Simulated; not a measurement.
# Sb2F6, PBE: a self-consistent calculation at fixed positions

Program: an electronic-structure code (development build), plane waves with its own PAW datasets. The cell is strained, with displaced atoms. It was generated, and needn't be a real material.

## Input

Lengths are in Å, energies in eV and positions fractional. Keys for the starting density, mixing and convergence are left out.

```yaml
crystal:
  lattice:
    - [2.552284, 3.837753, -0.035277]
    - [2.3927, -3.731863, 0.068288]
    - [-0.048417, 0.100788, -7.245951]
  atoms:
    - { symbol: Sb, position: [0.226709, 0.803542, 0.749112] }
    - { symbol: Sb, position: [0.811826, 0.206139, 0.219957] }
    - { symbol: F, position: [0.578377, 0.709978, 0.739691] }
    - { symbol: F, position: [0.724399, 0.546388, 0.250816] }
    - { symbol: F, position: [0.017454, 0.43516, 0.950124] }
    - { symbol: F, position: [0.045574, 0.435706, 0.58153] }
    - { symbol: F, position: [0.413853, 0.996805, 0.052498] }
    - { symbol: F, position: [0.450446, 0.022484, 0.424277] }
kpoints:
  mp_grid: { grid: [4, 5, 3], shift: [0.0, 0.5, 0.5] }
magnetization:
  spin_polarized: false
scf:
  occupations: { method: fermi_dirac }
  lower_state_search: "off"
hamiltonian:
  pseudopotentials: { kind: paw }
  xc: pbe
basis:
  ecutwfc: 420
```

## Result

- Free energy: -17819.7434 eV per cell, -2227.4679 eV per atom (its zero depends on the PAW datasets)
- Energy extrapolated to zero smearing: -17819.7434 eV per cell
- Valence electrons: 72
- k-points at the start of the run: 31
- Spin: not polarised

Electrons near each atom are the smooth valence density's integral over a sphere (radii in Å: Sb 1.40, F 0.96). The spheres may overlap, only waves up to 11 Å⁻¹ are summed, and the values aren't ionic charges.

| Atom | Electrons |
|---|---|
| Sb 1 | 13.41 |
| Sb 2 | 13.58 |
| F 3 | 6.78 |
| F 4 | 6.86 |
| F 5 | 6.71 |
| F 6 | 6.74 |
| F 7 | 6.71 |
| F 8 | 6.68 |

Long-wave Fourier components of the smooth valence density, as the integral over the cell of the density times exp(-iG·r), in electrons:

| h k l | d, Å | Re | Im |
|---|---|---|---|
| 0 0 1 | 7.243 | 2.78 | 0.34 |
| 1 0 0 | 4.220 | 0.13 | 0.72 |
| 0 1 0 | 4.058 | 0.08 | 1.83 |
| 1 -1 0 | 3.781 | -30.7 | 1.72 |
| 1 0 1 | 3.652 | 23.1 | 3.45 |
| 1 0 -1 | 3.641 | -19.2 | -1.20 |
| 0 0 2 | 3.622 | -14.9 | -4.84 |
| 0 1 -1 | 3.581 | 21.7 | 2.58 |
| 0 1 1 | 3.501 | -20.2 | -5.64 |
| 1 -1 1 | 3.391 | -6.53 | 0.50 |
| 1 -1 -1 | 3.314 | 1.35 | -0.67 |
| 1 0 2 | 2.753 | 3.18 | -14.0 |
| 1 0 -2 | 2.744 | -0.22 | -7.55 |
| 0 1 -2 | 2.739 | 4.06 | -11.5 |

This state isn't known to be the ground state.
